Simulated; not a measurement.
# La3Os2O10, a composed functional: a self-consistent calculation at fixed positions

Program: an electronic-structure code (development build), plane waves with its own PAW datasets. The cell is a slab in vacuum. It was generated, and needn't be a real material.

## Input

Lengths are in Å, energies in eV and positions fractional. Keys for the starting density, mixing and convergence are left out.

```yaml
crystal:
  lattice:
    - [6.774152, 0.0, 0.0]
    - [3.3774, 7.532612, 0.0]
    - [0.0, 0.0, 14.979574]
  atoms:
    - { symbol: La, position: [0.988276, 0.877514, 0.209881] }
    - { symbol: La, position: [0.489354, 0.377697, 0.077903] }
    - { symbol: La, position: [0.483818, 0.884916, 0.06436] }
    - { symbol: Os, position: [0.836184, 0.497736, 0.220843] }
    - { symbol: Os, position: [0.165153, 0.249498, 0.200783] }
    - { symbol: O, position: [0.887366, 0.241675, 0.204378] }
    - { symbol: O, position: [0.096197, 0.505837, 0.200113] }
    - { symbol: O, position: [0.767236, 0.547656, 0.068321] }
    - { symbol: O, position: [0.216474, 0.230648, 0.087826] }
    - { symbol: O, position: [0.217384, 0.738715, 0.06847] }
    - { symbol: O, position: [0.776332, 0.03014, 0.064211] }
    - { symbol: O, position: [0.717473, 0.773265, 0.212177] }
    - { symbol: O, position: [0.261465, 0.968815, 0.214721] }
    - { symbol: O, position: [0.488758, 0.565436, 0.205784] }
    - { symbol: O, position: [0.479557, 0.198864, 0.210931] }
kpoints:
  mp_grid: { grid: [3, 3, 1], shift: [0.0, 0.0, 0.0] }
magnetization:
  spin_polarized: false
scf:
  occupations: { method: fermi_dirac }
  lower_state_search: "off"
hamiltonian:
  pseudopotentials: { kind: paw }
  xc: { exchange: { slater: 0.83, pbe: 0.17 }, correlation: pbesol }
basis:
  ecutwfc: 420
```

## Result

- Free energy: -45911.7805 eV per cell, -3060.7854 eV per atom (its zero depends on the PAW datasets)
- Energy extrapolated to zero smearing: -45911.6067 eV per cell
- Valence electrons: 125
- k-points at the start of the run: 5
- Spin: not polarised

Electrons near each atom are the smooth valence density's integral over a sphere (radii in Å: La 1.40, Os 1.40, O 0.95). The spheres may overlap, only waves up to 11 Å⁻¹ are summed, and the values aren't ionic charges.

| Atom | Electrons |
|---|---|
| La 1 | 8.18 |
| La 2 | 8.07 |
| La 3 | 8.04 |
| Os 4 | 15.23 |
| Os 5 | 15.90 |
| O 6 | 5.63 |
| O 7 | 5.72 |
| O 8 | 5.36 |
| O 9 | 5.74 |
| O 10 | 5.39 |
| O 11 | 5.38 |
| O 12 | 5.54 |
| O 13 | 5.54 |
| O 14 | 5.40 |
| O 15 | 5.49 |

Long-wave Fourier components of the smooth valence density, as its integral over the cell times exp(-iG·r), in electrons:

| h k l | d, Å | Re | Im |
|---|---|---|---|
| 0 0 1 | 14.980 | 59.7 | -94.3 |
| 0 1 0 | 7.533 | -9.48 | -9.52 |
| 0 0 2 | 7.490 | -37.4 | -67.7 |
| 0 1 1 | 6.730 | -11.4 | 7.70 |
| 0 1 -1 | 6.730 | 8.93 | -12.4 |
| 1 0 0 | 6.181 | 5.73 | -1.22 |
| 1 1 0 | 6.175 | -15.7 | -16.0 |
| 1 0 1 | 5.714 | -6.52 | -13.2 |
| 1 0 -1 | 5.714 | -4.43 | 9.37 |
| 1 1 1 | 5.709 | -19.1 | 11.8 |
| 1 1 -1 | 5.709 | 11.6 | -18.5 |
| 0 1 2 | 5.311 | 2.88 | 13.8 |
| 0 1 -2 | 5.311 | 16.8 | 5.26 |
| 0 0 3 | 4.993 | -37.0 | 11.1 |

This state isn't known to be the ground state.
